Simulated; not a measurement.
# H6Pr2Er2, PBE +U: a self-consistent calculation at fixed positions

Program: an electronic-structure code (development build), plane waves with its own PAW datasets. The cell is a known structure type with other elements put in, at an estimated volume. It was generated, and needn't be a real material.

## Input

Lengths are in Å, energies in eV and positions fractional. Keys for the starting density, mixing and convergence are left out.

```yaml
crystal:
  lattice:
    - [3.99966318, 0.0, 3.99966318]
    - [0.0, 3.99966318, 0.0]
    - [3.99966318, 0.0, -3.99966318]
  atoms:
    - { symbol: H, position: [0.25, 0.0, 0.25] }
    - { symbol: H, position: [0.75, 0.0, 0.75] }
    - { symbol: H, position: [0.0, 0.5, 0.0] }
    - { symbol: H, position: [0.5, 0.5, 0.5] }
    - { symbol: H, position: [0.25, 0.0, 0.75] }
    - { symbol: H, position: [0.75, 0.0, 0.25] }
    - { symbol: Pr, position: [0.0, 0.0, 0.0], spin: 2.0 }
    - { symbol: Pr, position: [0.5, 0.0, 0.5], spin: -2.0 }
    - { symbol: Er, position: [0.0, 0.5, 0.5], spin: 3.0 }
    - { symbol: Er, position: [0.5, 0.5, 0.0], spin: -3.0 }
kpoints:
  mp_grid: { grid: [3, 5, 3], shift: [0.0, 0.5, 0.0] }
magnetization:
  spin_polarized: true
scf:
  occupations: { method: fermi_dirac }
hamiltonian:
  pseudopotentials: { kind: paw }
  xc: pbe
  hubbard:
    projectors: all-electron-ortho-atomic
    sites:
      - { species: Er, l: f, u_eff: 5.7 }
      - { species: Pr, l: f, u_eff: 4.18 }
basis:
  ecutwfc: 420
```

## Result

- Free energy: -38135.8332 eV per cell, -3813.5833 eV per atom (its zero depends on the PAW datasets)
- Energy extrapolated to zero smearing: -38135.7576 eV per cell
- Valence electrons: 76
- k-points at the start of the run: 23 (the crystal's symmetry wasn't imposed)
- Spin: collinear
- Total spin moment of the cell: about 0.0 μB

Electrons near each atom are the smooth valence density's integral over a sphere (radii in Å: H 0.66, Pr 1.40, Er 1.40). The spheres may overlap, only waves up to 11 Å⁻¹ are summed, and the values aren't ionic charges. The spin moments are the program's own, from other spheres that don't overlap.

| Atom | Electrons | Spin moment, μB |
|---|---|---|
| H 1 | 0.73 | 0.00 |
| H 2 | 0.73 | 0.00 |
| H 3 | 0.74 | 0.01 |
| H 4 | 0.74 | -0.01 |
| H 5 | 0.73 | 0.00 |
| H 6 | 0.73 | 0.00 |
| Pr 7 | 10.82 | 1.76 |
| Pr 8 | 10.82 | -1.76 |
| Er 9 | 20.03 | 2.04 |
| Er 10 | 20.03 | -2.04 |

Long-wave Fourier components of the smooth valence density, as its integral over the cell times exp(-iG·r), in electrons:

| h k l | d, Å | Re | Im |
|---|---|---|---|
| 0 1 0 | 4.000 | -16.5 | 0.00 |
| 1 0 1 | 4.000 | -16.6 | 0.00 |
| 1 0 -1 | 4.000 | -16.5 | 0.00 |
| 0 0 2 | 2.828 | 37.0 | 0.00 |
| 1 1 1 | 2.828 | 37.0 | 0.00 |
| 1 1 -1 | 2.828 | 37.0 | 0.00 |
| 1 -1 1 | 2.828 | 37.0 | 0.00 |
| 1 -1 -1 | 2.828 | 37.0 | 0.00 |
| 2 0 0 | 2.828 | 37.0 | 0.00 |
| 0 1 2 | 2.309 | -20.6 | 0.00 |
| 0 1 -2 | 2.309 | -20.6 | 0.00 |
| 2 1 0 | 2.309 | -20.6 | 0.00 |
| 2 -1 0 | 2.309 | -20.6 | 0.00 |
| 0 2 0 | 2.000 | 28.8 | 0.00 |

This state isn't known to be the ground state. An open f shell has many self-consistent states, and a run often ends in a higher one.
